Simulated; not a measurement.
# BiKO6Li6, r2SCAN: a self-consistent calculation at fixed positions

Program: an electronic-structure code (development build), plane waves with its own PAW datasets. The cell is disordered. It was generated, and needn't be a real material.

## Input

Lengths are in Å, energies in eV and positions fractional. Keys for the starting density, mixing and convergence are left out.

```yaml
crystal:
  lattice:
    - [6.249107, 0.313854, 0.340646]
    - [0.40229, 5.234861, 0.513203]
    - [-0.346384, 0.500305, 5.064371]
  atoms:
    - { symbol: Bi, position: [0.750514, 0.349626, 0.395907] }
    - { symbol: K, position: [0.313776, 0.621219, 0.585161] }
    - { symbol: O, position: [0.690637, 0.729797, 0.506373] }
    - { symbol: O, position: [0.042951, 0.317245, 0.749518] }
    - { symbol: O, position: [0.562001, 0.044162, 0.346492] }
    - { symbol: O, position: [0.849588, 0.014921, 0.166762] }
    - { symbol: O, position: [0.049482, 0.008278, 0.379903] }
    - { symbol: O, position: [0.188469, 0.194239, 0.522765] }
    - { symbol: Li, position: [0.365277, 0.358844, 0.138531] }
    - { symbol: Li, position: [0.991567, 0.54263, 0.033241] }
    - { symbol: Li, position: [0.927627, 0.97114, 0.750181] }
    - { symbol: Li, position: [0.694242, 0.316989, 0.895456] }
    - { symbol: Li, position: [0.625667, 0.768686, 0.932972] }
    - { symbol: Li, position: [0.272965, 0.010223, 0.932853] }
kpoints:
  mp_grid: { grid: [3, 4, 4], shift: [0.5, 0.0, 0.5] }
magnetization:
  spin_polarized: false
scf:
  occupations: { method: fermi_dirac, width: 0.0127 }
  lower_state_search: "off"
hamiltonian:
  pseudopotentials: { kind: paw }
  xc: r2scan
basis:
  ecutwfc: 500
```

## Result

- Free energy: -18580.7542 eV per cell, -1327.1967 eV per atom (its zero depends on the PAW datasets)
- Energy extrapolated to zero smearing: -18580.7531 eV per cell
- Valence electrons: 78
- k-points at the start of the run: 24
- Spin: not polarised

Electrons near each atom are the smooth valence density's integral over a sphere (radii in Å: Bi 1.40, K 1.40, O 0.95, Li 1.40). The spheres may overlap, only waves up to 11 Å⁻¹ are summed, and the values aren't ionic charges.

| Atom | Electrons |
|---|---|
| Bi 1 | 13.08 |
| K 2 | 8.03 |
| O 3 | 5.55 |
| O 4 | 5.60 |
| O 5 | 5.52 |
| O 6 | 5.58 |
| O 7 | 5.58 |
| O 8 | 5.53 |
| Li 9 | 2.91 |
| Li 10 | 2.89 |
| Li 11 | 3.23 |
| Li 12 | 3.19 |
| Li 13 | 2.72 |
| Li 14 | 2.74 |

Long-wave Fourier components of the smooth valence density, as the integral over the cell of the density times exp(-iG·r), in electrons:

| h k l | d, Å | Re | Im |
|---|---|---|---|
| 1 0 0 | 6.208 | 6.06 | 10.3 |
| 0 1 0 | 5.133 | 3.19 | -12.2 |
| 0 0 1 | 5.006 | -20.4 | -6.54 |
| 1 1 0 | 4.248 | 6.36 | -8.09 |
| 0 1 1 | 3.986 | -2.71 | -5.65 |
| 1 0 -1 | 3.964 | -10.1 | -4.13 |
| 1 0 1 | 3.833 | 13.3 | 2.45 |
| 1 -1 0 | 3.717 | 3.09 | 7.74 |
| 1 1 1 | 3.479 | 1.86 | 2.12 |
| 0 1 -1 | 3.283 | 5.48 | 10.2 |
| 1 -1 -1 | 3.242 | 5.15 | -3.40 |
| 2 0 0 | 3.104 | -9.52 | -5.04 |
| 1 1 -1 | 3.043 | -9.21 | 11.9 |
| 2 1 0 | 2.831 | 5.07 | -1.23 |

This state isn't known to be the ground state.
